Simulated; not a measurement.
# SeH4Ba2Al2Ge2, a composed functional: a self-consistent calculation at fixed positions

Program: an electronic-structure code (development build), plane waves with its own PAW datasets. The cell is a stack of two films. It was generated, and needn't be a real material.

## Input

Lengths are in Å, energies in eV and positions fractional. Keys for the starting density, mixing and convergence are left out.

```yaml
crystal:
  lattice:
    - [4.210117, -0.024193, -0.032098]
    - [2.084106, 3.572062, -0.016151]
    - [-0.110614, -0.000407, 14.476931]
  atoms:
    - { symbol: Se, position: [0.214257, 0.079181, 0.112959] }
    - { symbol: H, position: [0.51969, 0.42316, 0.172931] }
    - { symbol: H, position: [0.874196, 0.733692, 0.059485] }
    - { symbol: Ba, position: [0.792833, 0.055842, 0.532384] }
    - { symbol: Ba, position: [0.798795, 0.049787, 0.893606] }
    - { symbol: Al, position: [0.470057, 0.730166, 0.374111] }
    - { symbol: Al, position: [0.429048, 0.750475, 0.724637] }
    - { symbol: Ge, position: [0.104398, 0.385321, 0.343545] }
    - { symbol: Ge, position: [0.143877, 0.373254, 0.698232] }
    - { symbol: H, position: [0.477081, 0.729101, 0.483573] }
    - { symbol: H, position: [0.472953, 0.702923, 0.842375] }
kpoints:
  mp_grid: { grid: [5, 5, 2], shift: [0.0, 0.0, 0.5] }
magnetization:
  spin_polarized: false
scf:
  occupations: { method: fermi_dirac }
  lower_state_search: "off"
hamiltonian:
  pseudopotentials: { kind: paw }
  xc:
    exchange: { pbe: { weight: 1.0, kappa: 1.032, mu: 0.2671 } }
    correlation: pbesol
basis:
  ecutwfc: 420
```

## Result

- Free energy: -27340.8924 eV per cell, -2485.5357 eV per atom (its zero depends on the PAW datasets)
- Energy extrapolated to zero smearing: -27340.8313 eV per cell
- Valence electrons: 74
- k-points at the start of the run: 25
- Spin: not polarised

Electrons near each atom are the smooth valence density's integral over a sphere (radii in Å: Se 1.40, H 0.66, Ba 1.40, Al 1.40, Ge 1.40). The spheres may overlap, only waves up to 11 Å⁻¹ are summed, and the values aren't ionic charges.

| Atom | Electrons |
|---|---|
| Se 1 | 14.59 |
| H 2 | 0.45 |
| H 3 | 0.50 |
| Ba 4 | 7.44 |
| Ba 5 | 7.40 |
| Al 6 | 2.45 |
| Al 7 | 2.40 |
| Ge 8 | 13.05 |
| Ge 9 | 13.27 |
| H 10 | 0.76 |
| H 11 | 0.73 |

Long-wave Fourier components of the smooth valence density, as its integral over the cell times exp(-iG·r), in electrons:

| h k l | d, Å | Re | Im |
|---|---|---|---|
| 0 0 1 | 14.476 | -3.44 | -0.67 |
| 0 0 2 | 7.238 | -5.44 | -4.85 |
| 0 0 3 | 4.825 | 6.29 | -14.8 |
| 1 0 0 | 3.648 | 16.9 | -18.1 |
| 0 0 4 | 3.619 | -17.3 | -2.10 |
| 1 1 0 | 3.612 | -17.9 | -6.24 |
| 0 1 0 | 3.584 | 2.51 | -19.5 |
| 1 0 -1 | 3.549 | 4.25 | -0.90 |
| 1 0 1 | 3.527 | -11.4 | -4.39 |
| 1 1 -1 | 3.515 | 16.7 | -10.7 |
| 1 1 1 | 3.493 | -5.04 | -4.72 |
| 0 1 -1 | 3.479 | 15.6 | 5.27 |
| 0 1 1 | 3.479 | 11.7 | -1.48 |
| 1 0 -2 | 3.275 | 6.09 | 11.4 |

This state isn't known to be the ground state.
